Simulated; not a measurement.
# Li2S2O6F2, a composed functional: a self-consistent calculation at fixed positions

Program: an electronic-structure code (development build), plane waves with its own PAW datasets. The cell is strained, with displaced atoms. It was generated, and needn't be a real material.

## Input

Lengths are in Å, energies in eV and positions fractional. Keys for the starting density, mixing and convergence are left out.

```yaml
crystal:
  lattice:
    - [4.3585, 3.87572, -0.006942]
    - [4.362103, -3.879758, -0.00045]
    - [0.004311, 0.004242, -5.074701]
  atoms:
    - { symbol: Li, position: [0.193468, 0.803099, 0.001886] }
    - { symbol: Li, position: [0.808393, 0.197307, 0.004556] }
    - { symbol: S, position: [0.289016, 0.292912, 0.726614] }
    - { symbol: S, position: [0.709181, 0.710044, 0.270908] }
    - { symbol: O, position: [0.528469, 0.214707, 0.782939] }
    - { symbol: O, position: [0.785144, 0.470144, 0.227209] }
    - { symbol: O, position: [0.463086, 0.788352, 0.217564] }
    - { symbol: O, position: [0.212407, 0.528719, 0.783964] }
    - { symbol: F, position: [0.274073, 0.269451, 0.415662] }
    - { symbol: F, position: [0.720924, 0.725887, 0.583041] }
    - { symbol: O, position: [0.134826, 0.13262, 0.831371] }
    - { symbol: O, position: [0.867578, 0.867123, 0.174244] }
kpoints:
  mp_grid: { grid: [3, 3, 4], shift: [0.5, 0.5, 0.5] }
magnetization:
  spin_polarized: false
scf:
  occupations: { method: fermi_dirac }
  lower_state_search: "off"
hamiltonian:
  pseudopotentials: { kind: paw }
  xc:
    exchange: { pbe: { weight: 1.0, kappa: 0.962, mu: 0.2092 } }
    correlation: pbesol
basis:
  ecutwfc: 420
```

## Result

- Free energy: -7248.4984 eV per cell, -604.0415 eV per atom (its zero depends on the PAW datasets)
- Energy extrapolated to zero smearing: -7248.4984 eV per cell
- Valence electrons: 68
- k-points at the start of the run: 18
- Spin: not polarised

Electrons near each atom are the smooth valence density's integral over a sphere (radii in Å: Li 1.40, S 1.32, O 0.95, F 0.96). The spheres may overlap, only waves up to 11 Å⁻¹ are summed, and the values aren't ionic charges.

| Atom | Electrons |
|---|---|
| Li 1 | 3.23 |
| Li 2 | 3.12 |
| S 3 | 10.13 |
| S 4 | 9.96 |
| O 5 | 5.97 |
| O 6 | 5.98 |
| O 7 | 5.91 |
| O 8 | 6.00 |
| F 9 | 6.80 |
| F 10 | 6.80 |
| O 11 | 5.95 |
| O 12 | 5.96 |

Long-wave Fourier components of the smooth valence density, as the integral over the cell of the density times exp(-iG·r), in electrons:

| h k l | d, Å | Re | Im |
|---|---|---|---|
| 0 1 0 | 5.798 | -3.40 | -0.07 |
| 1 0 0 | 5.793 | -3.65 | -0.40 |
| 0 0 1 | 5.075 | 1.81 | -0.29 |
| 1 1 0 | 4.360 | -15.5 | -0.39 |
| 1 -1 0 | 3.878 | 16.8 | -0.14 |
| 1 0 1 | 3.822 | 19.3 | -0.68 |
| 0 1 -1 | 3.819 | -9.58 | 0.19 |
| 0 1 1 | 3.818 | 19.3 | -0.28 |
| 1 0 -1 | 3.813 | -9.47 | -0.34 |
| 1 1 1 | 3.310 | 1.94 | 0.15 |
| 1 1 -1 | 3.304 | 24.2 | 0.71 |
| 1 -1 1 | 3.084 | -10.3 | 0.43 |
| 1 -1 -1 | 3.079 | -9.73 | -0.02 |
| 0 2 0 | 2.899 | -17.1 | -0.02 |

This state isn't known to be the ground state.
